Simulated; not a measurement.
# Co3V, a composed functional: a self-consistent calculation at fixed positions

Program: an electronic-structure code (development build), plane waves with its own PAW datasets. The cell is a known structure type with other elements put in, at an estimated volume. It was generated, and needn't be a real material.

## Input

Lengths are in Å, energies in eV and positions fractional. Keys for the starting density, mixing and convergence are left out.

```yaml
crystal:
  lattice:
    - [0.0, 3.538241, 0.0]
    - [3.538241, 0.0, 0.0]
    - [1.76912, 1.76912, -3.608206]
  atoms:
    - { symbol: Co, position: [0.75, 0.25, 0.5] }
    - { symbol: Co, position: [0.25, 0.75, 0.5] }
    - { symbol: Co, position: [0.5, 0.5, 0.0] }
    - { symbol: V, position: [0.0, 0.0, 0.0] }
kpoints:
  mp_grid: { grid: [6, 6, 5], shift: [0.5, 0.5, 0.5] }
magnetization:
  spin_polarized: false
scf:
  occupations: { method: cold, width: 0.1066 }
  lower_state_search: "off"
hamiltonian:
  pseudopotentials: { kind: paw }
  xc: { exchange: r2scan, correlation: pbe }
basis:
  ecutwfc: 500
```

## Result

- Free energy: -18308.8665 eV per cell, -4577.2166 eV per atom (its zero depends on the PAW datasets)
- Energy extrapolated to zero smearing: -18308.8653 eV per cell
- Valence electrons: 64
- k-points at the start of the run: 54
- Spin: not polarised

Electrons near each atom are the smooth valence density's integral over a sphere (radii in Å: Co 1.39, V 1.40). The spheres may overlap, only waves up to 11 Å⁻¹ are summed, and the values aren't ionic charges.

| Atom | Electrons |
|---|---|
| Co 1 | 17.10 |
| Co 2 | 17.10 |
| Co 3 | 17.09 |
| V 4 | 12.54 |

Long-wave Fourier components of the smooth valence density, as its integral over the cell times exp(-iG·r), in electrons:

| h k l | d, Å | Re | Im |
|---|---|---|---|
| 0 0 1 | 3.608 | -4.38 | 0.00 |
| 0 1 0 | 3.177 | -4.33 | 0.00 |
| 0 1 1 | 3.177 | -4.32 | 0.00 |
| 1 0 0 | 3.177 | -4.33 | 0.00 |
| 1 0 1 | 3.177 | -4.32 | 0.00 |
| 1 -1 0 | 2.502 | -4.21 | 0.00 |
| 1 1 1 | 2.502 | -4.20 | 0.00 |
| 1 1 0 | 2.056 | 35.1 | 0.00 |
| 1 1 2 | 2.056 | 35.0 | 0.00 |
| 1 -1 1 | 2.056 | 35.0 | 0.00 |
| 1 -1 -1 | 2.056 | 35.0 | 0.00 |
| 0 1 2 | 1.989 | -3.92 | 0.00 |
| 0 1 -1 | 1.989 | -3.92 | 0.00 |
| 1 0 2 | 1.989 | -3.92 | 0.00 |

This state isn't known to be the ground state.
